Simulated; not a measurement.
# TbO3Bi2Cl, PBE: a self-consistent calculation at fixed positions

Program: an electronic-structure code (development build), plane waves with its own PAW datasets. The cell is a crystal's, with a point defect. It was generated, and needn't be a real material.

## Input

Lengths are in Å, energies in eV and positions fractional. Keys for the starting density, mixing and convergence are left out.

```yaml
crystal:
  lattice:
    - [3.769643, -0.11027, 0.129005]
    - [-0.11027, 3.898123, 0.011227]
    - [0.298123, 0.025945, 9.068783]
  atoms:
    - { symbol: Tb, position: [0.972678, 0.001703, 0.997495] }
    - { symbol: O, position: [0.480153, 0.004967, 0.840753] }
    - { symbol: O, position: [0.967163, 0.491381, 0.859647] }
    - { symbol: O, position: [0.975274, 0.521692, 0.177216] }
    - { symbol: Bi, position: [0.453876, 0.502729, 0.701318] }
    - { symbol: Bi, position: [0.460881, 0.494509, 0.28583] }
    - { symbol: Cl, position: [0.971866, 0.980757, 0.506021] }
kpoints:
  mp_grid: { grid: [5, 5, 2], shift: [0.5, 0.0, 0.5] }
magnetization:
  spin_polarized: false
scf:
  occupations: { method: fermi_dirac }
  lower_state_search: "off"
hamiltonian:
  pseudopotentials: { kind: paw }
  xc: pbe
basis:
  ecutwfc: 420
```

## Result

- Free energy: -37517.1081 eV per cell, -5359.5869 eV per atom (its zero depends on the PAW datasets)
- Energy extrapolated to zero smearing: -37516.7199 eV per cell
- Valence electrons: 74
- k-points at the start of the run: 25
- Spin: not polarised

Electrons near each atom are the smooth valence density's integral over a sphere (radii in Å: Tb 1.40, O 0.95, Bi 1.40, Cl 1.28). The spheres may overlap, only waves up to 11 Å⁻¹ are summed, and the values aren't ionic charges.

| Atom | Electrons |
|---|---|
| Tb 1 | 16.90 |
| O 2 | 5.64 |
| O 3 | 5.65 |
| O 4 | 5.69 |
| Bi 5 | 12.60 |
| Bi 6 | 12.83 |
| Cl 7 | 6.19 |

Long-wave Fourier components of the smooth valence density, as its integral over the cell times exp(-iG·r), in electrons:

| h k l | d, Å | Re | Im |
|---|---|---|---|
| 0 0 1 | 9.053 | 13.5 | 4.40 |
| 0 0 2 | 4.527 | -5.19 | 4.59 |
| 0 1 0 | 3.893 | -6.15 | 0.51 |
| 1 0 0 | 3.759 | 4.19 | -0.77 |
| 0 1 1 | 3.588 | 11.5 | 4.68 |
| 0 1 -1 | 3.565 | 10.6 | -5.88 |
| 1 0 1 | 3.557 | 16.6 | -0.53 |
| 1 0 -1 | 3.392 | 15.0 | 7.22 |
| 0 0 3 | 3.018 | 6.41 | 6.10 |
| 1 0 2 | 2.992 | 26.0 | 3.59 |
| 0 1 2 | 2.964 | 30.9 | 4.52 |
| 0 1 -2 | 2.939 | 28.5 | -4.17 |
| 1 0 -2 | 2.801 | 24.8 | 7.48 |
| 1 -1 0 | 2.786 | 15.3 | 3.30 |

This state isn't known to be the ground state.
